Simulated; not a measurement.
# YRb3Be2F8, PBE: a self-consistent calculation at fixed positions

Program: an electronic-structure code (development build), plane waves with its own PAW datasets. The cell is a known structure type with other elements put in, at an estimated volume. It was generated, and needn't be a real material.

## Input

Lengths are in Å, energies in eV and positions fractional. Keys for the starting density, mixing and convergence are left out.

```yaml
crystal:
  lattice:
    - [5.929, 0.0, 0.0]
    - [-2.9645, 5.134667, 0.0]
    - [0.0, 0.0, 7.717403]
  atoms:
    - { symbol: "Y", position: [0.0, 0.0, 0.0] }
    - { symbol: Rb, position: [0.0, 0.0, 0.5] }
    - { symbol: Rb, position: [0.3333, 0.6667, 0.145] }
    - { symbol: Rb, position: [0.6667, 0.3333, 0.855] }
    - { symbol: Be, position: [0.3333, 0.6667, 0.743] }
    - { symbol: Be, position: [0.6667, 0.3333, 0.257] }
    - { symbol: F, position: [0.3333, 0.6667, 0.542] }
    - { symbol: F, position: [0.6667, 0.3333, 0.458] }
    - { symbol: F, position: [0.188, 0.812, 0.827] }
    - { symbol: F, position: [0.188, 0.376, 0.827] }
    - { symbol: F, position: [0.624, 0.812, 0.827] }
    - { symbol: F, position: [0.812, 0.188, 0.173] }
    - { symbol: F, position: [0.376, 0.188, 0.173] }
    - { symbol: F, position: [0.812, 0.624, 0.173] }
kpoints:
  mp_grid: { grid: [4, 4, 3], shift: [0.0, 0.0, 0.5] }
magnetization:
  spin_polarized: false
scf:
  occupations: { method: fermi_dirac }
  lower_state_search: "off"
hamiltonian:
  pseudopotentials: { kind: paw }
  xc: pbe
basis:
  ecutwfc: 420
```

## Result

- Free energy: -20319.1024 eV per cell, -1451.3645 eV per atom (its zero depends on the PAW datasets)
- Energy extrapolated to zero smearing: -20318.9520 eV per cell
- Valence electrons: 98
- k-points at the start of the run: 17
- Spin: not polarised

Electrons near each atom are the smooth valence density's integral over a sphere (radii in Å: Y 1.40, Rb 1.40, Be 1.31, F 0.96). The spheres may overlap, only waves up to 11 Å⁻¹ are summed, and the values aren't ionic charges.

| Atom | Electrons |
|---|---|
| Y 1 | 9.05 |
| Rb 2 | 7.44 |
| Rb 3 | 7.50 |
| Rb 4 | 7.50 |
| Be 5 | 4.78 |
| Be 6 | 4.78 |
| F 7 | 6.73 |
| F 8 | 6.73 |
| F 9 | 6.76 |
| F 10 | 6.76 |
| F 11 | 6.76 |
| F 12 | 6.76 |
| F 13 | 6.76 |
| F 14 | 6.76 |

Long-wave Fourier components of the smooth valence density, as its integral over the cell times exp(-iG·r), in electrons:

| h k l | d, Å | Re | Im |
|---|---|---|---|
| 0 0 1 | 7.717 | 16.8 | 0.00 |
| 0 1 0 | 5.135 | 1.05 | 0.00 |
| 1 0 0 | 5.135 | 1.05 | 0.00 |
| 1 -1 0 | 5.135 | 1.03 | 0.00 |
| 0 1 1 | 4.275 | -4.86 | 0.00 |
| 0 1 -1 | 4.275 | 13.4 | 0.00 |
| 1 0 1 | 4.275 | 13.4 | 0.00 |
| 1 0 -1 | 4.275 | -4.86 | 0.00 |
| 1 -1 1 | 4.275 | -4.86 | 0.00 |
| 1 -1 -1 | 4.275 | 13.4 | 0.00 |
| 0 0 2 | 3.859 | -2.06 | 0.00 |
| 0 1 2 | 3.085 | 7.84 | 0.00 |
| 0 1 -2 | 3.085 | 4.43 | 0.00 |
| 1 0 2 | 3.085 | 4.43 | 0.00 |

This state isn't known to be the ground state.
